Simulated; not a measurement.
# Ga2Rh6La2, PBEsol: a self-consistent calculation at fixed positions

Program: an electronic-structure code (development build), plane waves with its own PAW datasets. The cell is a known structure type with other elements put in, at an estimated volume. It was generated, and needn't be a real material.

## Input

Lengths are in Å, energies in eV and positions fractional. Keys for the starting density, mixing and convergence are left out.

```yaml
crystal:
  lattice:
    - [2.9749975, 1.71761861, 4.80645452]
    - [-2.9749975, 1.71761861, 4.80645452]
    - [0.0, -3.43522617, 4.80645452]
  atoms:
    - { symbol: Ga, position: [0.0, 0.0, 0.0] }
    - { symbol: Ga, position: [0.5, 0.5, 0.5] }
    - { symbol: Rh, position: [0.8048, 0.6952, 0.25] }
    - { symbol: Rh, position: [0.25, 0.8048, 0.6952] }
    - { symbol: Rh, position: [0.6952, 0.25, 0.8048] }
    - { symbol: Rh, position: [0.1952, 0.3048, 0.75] }
    - { symbol: Rh, position: [0.75, 0.1952, 0.3048] }
    - { symbol: Rh, position: [0.3048, 0.75, 0.1952] }
    - { symbol: La, position: [0.25, 0.25, 0.25] }
    - { symbol: La, position: [0.75, 0.75, 0.75] }
kpoints:
  mp_grid: { grid: [4, 4, 4], shift: [0.0, 0.0, 0.0] }
magnetization:
  spin_polarized: false
scf:
  occupations: { method: fermi_dirac }
  lower_state_search: "off"
hamiltonian:
  pseudopotentials: { kind: paw }
  xc: pbesol
basis:
  ecutwfc: 420
```

## Result

- Free energy: -57837.2870 eV per cell, -5783.7287 eV per atom (its zero depends on the PAW datasets)
- Energy extrapolated to zero smearing: -57837.1830 eV per cell
- Valence electrons: 150
- k-points at the start of the run: 13
- Spin: not polarised

Electrons near each atom are the smooth valence density's integral over a sphere (radii in Å: Ga 1.40, Rh 1.40, La 1.40). The spheres may overlap, only waves up to 11 Å⁻¹ are summed, and the values aren't ionic charges.

| Atom | Electrons |
|---|---|
| Ga 1 | 14.92 |
| Ga 2 | 14.92 |
| Rh 3 | 16.90 |
| Rh 4 | 16.90 |
| Rh 5 | 16.90 |
| Rh 6 | 16.90 |
| Rh 7 | 16.90 |
| Rh 8 | 16.90 |
| La 9 | 8.57 |
| La 10 | 8.57 |

Long-wave Fourier components of the smooth valence density, as its integral over the cell times exp(-iG·r), in electrons:

| h k l | d, Å | Re | Im |
|---|---|---|---|
| 0 1 1 | 4.192 | 31.9 | 0.00 |
| 1 0 1 | 4.192 | 31.9 | 0.00 |
| 1 1 0 | 4.192 | 31.9 | 0.00 |
| 1 -1 0 | 2.975 | 2.30 | 0.00 |
| 0 1 -1 | 2.975 | 2.30 | 0.00 |
| 1 0 -1 | 2.975 | 2.30 | 0.00 |
| 1 1 2 | 2.954 | 7.12 | 0.00 |
| 1 2 1 | 2.954 | 7.12 | 0.00 |
| 2 1 1 | 2.954 | 7.12 | 0.00 |
| 0 1 2 | 2.530 | 23.9 | 0.00 |
| 0 2 1 | 2.530 | -23.9 | 0.00 |
| 1 0 2 | 2.530 | -23.9 | 0.00 |
| 2 0 1 | 2.530 | 23.9 | 0.00 |
| 1 2 0 | 2.530 | 23.9 | 0.00 |

This state isn't known to be the ground state.
